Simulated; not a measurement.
# Pd2Bi4, r2SCAN: a self-consistent calculation at fixed positions

Program: an electronic-structure code (development build), plane waves with its own PAW datasets. The cell is strained, with displaced atoms. It was generated, and needn't be a real material.

## Input

Lengths are in Å, energies in eV and positions fractional. Keys for the starting density, mixing and convergence are left out.

```yaml
crystal:
  lattice:
    - [0.130852, 6.839268, -0.071336]
    - [3.410924, 0.065426, -0.013029]
    - [1.697906, -1.608235, -6.538129]
  atoms:
    - { symbol: Pd, position: [0.931132, 0.999951, 0.984685] }
    - { symbol: Pd, position: [0.460775, 0.076442, 0.02737] }
    - { symbol: Bi, position: [0.33075, 0.359053, 0.307631] }
    - { symbol: Bi, position: [0.786152, 0.412272, 0.286706] }
    - { symbol: Bi, position: [0.184905, 0.705019, 0.723214] }
    - { symbol: Bi, position: [0.67496, 0.630535, 0.697832] }
kpoints:
  mp_grid: { grid: [3, 6, 3], shift: [0.0, 0.0, 0.0] }
magnetization:
  spin_polarized: false
scf:
  occupations: { method: fermi_dirac, width: 0.1411 }
  lower_state_search: "off"
hamiltonian:
  pseudopotentials: { kind: paw }
  xc: r2scan
basis:
  ecutwfc: 500
```

## Result

- Free energy: -63616.1073 eV per cell, -10602.6845 eV per atom (its zero depends on the PAW datasets)
- Energy extrapolated to zero smearing: -63616.0321 eV per cell
- Valence electrons: 96
- k-points at the start of the run: 28
- Spin: not polarised

Electrons near each atom are the smooth valence density's integral over a sphere (radii in Å: Pd 1.40, Bi 1.40). The spheres may overlap, only waves up to 11 Å⁻¹ are summed, and the values aren't ionic charges.

| Atom | Electrons |
|---|---|
| Pd 1 | 17.18 |
| Pd 2 | 17.26 |
| Bi 3 | 12.82 |
| Bi 4 | 12.80 |
| Bi 5 | 12.76 |
| Bi 6 | 12.80 |

Long-wave Fourier components of the smooth valence density, as its integral over the cell times exp(-iG·r), in electrons:

| h k l | d, Å | Re | Im |
|---|---|---|---|
| 1 0 0 | 6.647 | -5.09 | 3.82 |
| 0 0 1 | 6.548 | 18.6 | -0.92 |
| 1 0 -1 | 5.328 | 0.58 | -4.09 |
| 1 0 1 | 4.200 | 2.19 | 7.75 |
| 2 0 0 | 3.323 | -4.30 | 13.4 |
| 0 1 1 | 3.305 | 3.47 | -2.10 |
| 0 1 0 | 3.293 | 2.47 | -2.39 |
| 2 0 -1 | 3.290 | 1.43 | 15.1 |
| 0 0 2 | 3.274 | -5.08 | -0.37 |
| 1 0 -2 | 3.254 | -0.27 | -3.83 |
| 1 1 0 | 3.071 | 2.28 | 5.20 |
| 1 -1 -1 | 2.985 | 2.30 | -1.27 |
| 1 1 1 | 2.934 | 1.22 | 14.7 |
| 1 -1 0 | 2.844 | 3.67 | -9.68 |

This state isn't known to be the ground state.
